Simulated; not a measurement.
# PdC, BLYP: a self-consistent calculation at fixed positions

Program: an electronic-structure code (development build), plane waves with its own PAW datasets. The cell is a known structure type with other elements put in, at an estimated volume. It was generated, and needn't be a real material.

## Input

Lengths are in Å, energies in eV and positions fractional. Keys for the starting density, mixing and convergence are left out.

```yaml
crystal:
  lattice:
    - [1.433333, 2.482601, 0.0]
    - [-1.433333, 2.482601, 0.0]
    - [0.0, 0.0, 2.800593]
  atoms:
    - { symbol: Pd, position: [0.0, 0.0, 0.0] }
    - { symbol: C, position: [0.66667, 0.66666, 0.5] }
kpoints:
  mp_grid: { grid: [7, 7, 6], shift: [0.0, 0.0, 0.5] }
magnetization:
  spin_polarized: false
scf:
  occupations: { method: fermi_dirac }
  lower_state_search: "off"
hamiltonian:
  pseudopotentials: { kind: paw }
  xc: blyp
basis:
  ecutwfc: 420
```

## Result

- Free energy: -7235.8684 eV per cell, -3617.9342 eV per atom (its zero depends on the PAW datasets)
- Energy extrapolated to zero smearing: -7235.8506 eV per cell
- Valence electrons: 22
- k-points at the start of the run: 24
- Spin: not polarised

Electrons near each atom are the smooth valence density's integral over a sphere (radii in Å: Pd 1.40, C 1.06). The spheres may overlap, only waves up to 11 Å⁻¹ are summed, and the values aren't ionic charges.

| Atom | Electrons |
|---|---|
| Pd 1 | 17.88 |
| C 2 | 3.76 |

Long-wave Fourier components of the smooth valence density, as its integral over the cell times exp(-iG·r), in electrons:

| h k l | d, Å | Re | Im |
|---|---|---|---|
| 0 0 1 | 2.801 | 8.84 | 0.00 |
| 0 1 0 | 2.483 | 8.83 | 1.56 |
| 1 0 0 | 2.483 | 8.83 | 1.56 |
| 1 1 0 | 2.483 | 8.83 | -1.56 |
| 0 1 1 | 1.858 | 7.04 | -0.83 |
| 0 1 -1 | 1.858 | 7.04 | -0.83 |
| 1 0 1 | 1.858 | 7.04 | -0.83 |
| 1 0 -1 | 1.858 | 7.04 | -0.83 |
| 1 1 1 | 1.858 | 7.04 | 0.83 |
| 1 1 -1 | 1.858 | 7.04 | 0.83 |
| 1 2 0 | 1.433 | 4.11 | 0.00 |
| 1 -1 0 | 1.433 | 4.11 | 0.00 |
| 2 1 0 | 1.433 | 4.11 | 0.00 |
| 0 0 2 | 1.400 | 3.87 | 0.00 |

This state isn't known to be the ground state.
